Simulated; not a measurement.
# Yb3S6Na3, PBE: a self-consistent calculation at fixed positions

Program: an electronic-structure code (development build), plane waves with its own PAW datasets. The cell is a slab in vacuum. It was generated, and needn't be a real material.

## Input

Lengths are in Å, energies in eV and positions fractional. Keys for the starting density, mixing and convergence are left out.

```yaml
crystal:
  lattice:
    - [3.927359, 0.0, 0.0]
    - [1.915812, 6.81622, 0.0]
    - [0.0, 0.0, 19.566571]
  atoms:
    - { symbol: Yb, position: [0.925386, 0.99993, 0.029071] }
    - { symbol: Yb, position: [0.452711, 0.91939, 0.188159] }
    - { symbol: Yb, position: [0.993966, 0.796421, 0.359148] }
    - { symbol: S, position: [0.491545, 0.739566, 0.071648] }
    - { symbol: S, position: [0.103164, 0.656549, 0.230434] }
    - { symbol: S, position: [0.603915, 0.588479, 0.406955] }
    - { symbol: S, position: [0.781003, 0.177051, 0.152147] }
    - { symbol: S, position: [0.318198, 0.111847, 0.321829] }
    - { symbol: S, position: [0.914314, 0.993067, 0.488015] }
    - { symbol: Na, position: [0.200899, 0.429082, 0.10144] }
    - { symbol: Na, position: [0.747632, 0.369991, 0.280723] }
    - { symbol: Na, position: [0.161995, 0.332784, 0.433158] }
kpoints:
  mp_grid: { grid: [5, 3, 1], shift: [0.5, 0.0, 0.0] }
magnetization:
  spin_polarized: false
scf:
  occupations: { method: fermi_dirac }
  lower_state_search: "off"
hamiltonian:
  pseudopotentials: { kind: paw }
  xc: pbe
basis:
  ecutwfc: 420
```

## Result

- Free energy: -51270.0180 eV per cell, -4272.5015 eV per atom (its zero depends on the PAW datasets)
- Energy extrapolated to zero smearing: -51269.7029 eV per cell
- Valence electrons: 135
- k-points at the start of the run: 8
- Spin: not polarised

Electrons near each atom are the smooth valence density's integral over a sphere (radii in Å: Yb 1.40, S 1.32, Na 1.40). The spheres may overlap, only waves up to 11 Å⁻¹ are summed, and the values aren't ionic charges.

| Atom | Electrons |
|---|---|
| Yb 1 | 22.06 |
| Yb 2 | 22.04 |
| Yb 3 | 21.99 |
| S 4 | 5.37 |
| S 5 | 5.36 |
| S 6 | 5.37 |
| S 7 | 5.40 |
| S 8 | 5.26 |
| S 9 | 4.93 |
| Na 10 | 8.28 |
| Na 11 | 8.33 |
| Na 12 | 8.35 |

Long-wave Fourier components of the smooth valence density, as the integral over the cell of the density times exp(-iG·r), in electrons:

| h k l | d, Å | Re | Im |
|---|---|---|---|
| 0 0 1 | 19.567 | 10.5 | -84.5 |
| 0 0 2 | 9.783 | 1.11 | -1.25 |
| 0 1 0 | 6.816 | 33.7 | 19.4 |
| 0 0 3 | 6.522 | 12.2 | -28.3 |
| 0 1 1 | 6.437 | 36.7 | -17.8 |
| 0 1 -1 | 6.437 | 4.64 | 12.3 |
| 0 1 2 | 5.593 | 0.50 | -21.5 |
| 0 1 -2 | 5.593 | 15.8 | 6.48 |
| 0 0 4 | 4.892 | -5.58 | -2.63 |
| 0 1 3 | 4.712 | 7.02 | 9.34 |
| 0 1 -3 | 4.712 | 0.93 | 8.74 |
| 0 1 4 | 3.974 | 12.7 | -11.4 |
| 0 1 -4 | 3.974 | 14.4 | -14.1 |
| 0 0 5 | 3.913 | 21.9 | -2.43 |

This state isn't known to be the ground state.
